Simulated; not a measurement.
# As8Sr4Ag4, a composed functional: a self-consistent calculation at fixed positions

Program: an electronic-structure code (development build), plane waves with its own PAW datasets. The cell is a known structure type with other elements put in, at an estimated volume. It was generated, and needn't be a real material.

## Input

Lengths are in Å, energies in eV and positions fractional. Keys for the starting density, mixing and convergence are left out.

```yaml
crystal:
  lattice:
    - [20.932665, 0.0, 0.0]
    - [0.0, 3.989852, 0.0]
    - [0.0, 0.0, 4.050942]
  atoms:
    - { symbol: As, position: [0.00161, 0.25, 0.2016] }
    - { symbol: As, position: [0.49839, 0.75, 0.7016] }
    - { symbol: As, position: [0.50161, 0.25, 0.2984] }
    - { symbol: As, position: [0.99839, 0.75, 0.7984] }
    - { symbol: Sr, position: [0.11571, 0.25, 0.7253] }
    - { symbol: Sr, position: [0.38429, 0.75, 0.2253] }
    - { symbol: Sr, position: [0.61571, 0.25, 0.7747] }
    - { symbol: Sr, position: [0.88429, 0.75, 0.2747] }
    - { symbol: Ag, position: [0.25021, 0.25, 0.2244] }
    - { symbol: Ag, position: [0.24979, 0.75, 0.7244] }
    - { symbol: Ag, position: [0.75021, 0.25, 0.2756] }
    - { symbol: Ag, position: [0.74979, 0.75, 0.7756] }
    - { symbol: As, position: [0.33884, 0.25, 0.7247] }
    - { symbol: As, position: [0.16116, 0.75, 0.2247] }
    - { symbol: As, position: [0.83884, 0.25, 0.7753] }
    - { symbol: As, position: [0.66116, 0.75, 0.2753] }
kpoints:
  mp_grid: { grid: [1, 5, 5], shift: [0.0, 0.5, 0.0] }
magnetization:
  spin_polarized: false
scf:
  occupations: { method: gaussian, width: 0.1447 }
  lower_state_search: "off"
hamiltonian:
  pseudopotentials: { kind: paw }
  xc: { exchange: { rpw86: 0.64, b88: 0.36 }, correlation: lyp }
basis:
  ecutwfc: 420
```

## Result

- Free energy: -83833.1086 eV per cell, -5239.5693 eV per atom (its zero depends on the PAW datasets)
- Energy extrapolated to zero smearing: -83833.0399 eV per cell
- Valence electrons: 236
- k-points at the start of the run: 9
- Spin: not polarised

Electrons near each atom are the smooth valence density's integral over a sphere (radii in Å: As 1.40, Sr 1.40, Ag 1.40). The spheres may overlap, only waves up to 11 Å⁻¹ are summed, and the values aren't ionic charges.

| Atom | Electrons |
|---|---|
| As 1 | 14.06 |
| As 2 | 14.06 |
| As 3 | 14.06 |
| As 4 | 14.06 |
| Sr 5 | 8.20 |
| Sr 6 | 8.20 |
| Sr 7 | 8.20 |
| Sr 8 | 8.20 |
| Ag 9 | 18.20 |
| Ag 10 | 18.20 |
| Ag 11 | 18.20 |
| Ag 12 | 18.20 |
| As 13 | 14.17 |
| As 14 | 14.17 |
| As 15 | 14.17 |
| As 16 | 14.17 |

Long-wave Fourier components of the smooth valence density, as its integral over the cell times exp(-iG·r), in electrons:

| h k l | d, Å | Re | Im |
|---|---|---|---|
| 2 0 0 | 10.466 | -36.5 | 0.00 |
| 4 0 0 | 5.233 | 56.5 | 0.00 |
| 1 0 1 | 3.977 | 15.2 | 0.00 |
| 1 0 -1 | 3.977 | 15.2 | 0.00 |
| 2 0 1 | 3.778 | -18.6 | 0.00 |
| 2 0 -1 | 3.778 | 18.6 | 0.00 |
| 2 1 0 | 3.728 | 17.3 | 0.00 |
| 2 -1 0 | 3.728 | -17.3 | 0.00 |
| 3 0 1 | 3.503 | 8.21 | 0.00 |
| 3 0 -1 | 3.503 | 8.21 | 0.00 |
| 6 0 0 | 3.489 | 23.9 | 0.00 |
| 4 0 1 | 3.203 | 35.4 | 0.00 |
| 4 0 -1 | 3.203 | -35.4 | 0.00 |
| 4 1 0 | 3.173 | -39.6 | 0.00 |

This state isn't known to be the ground state.
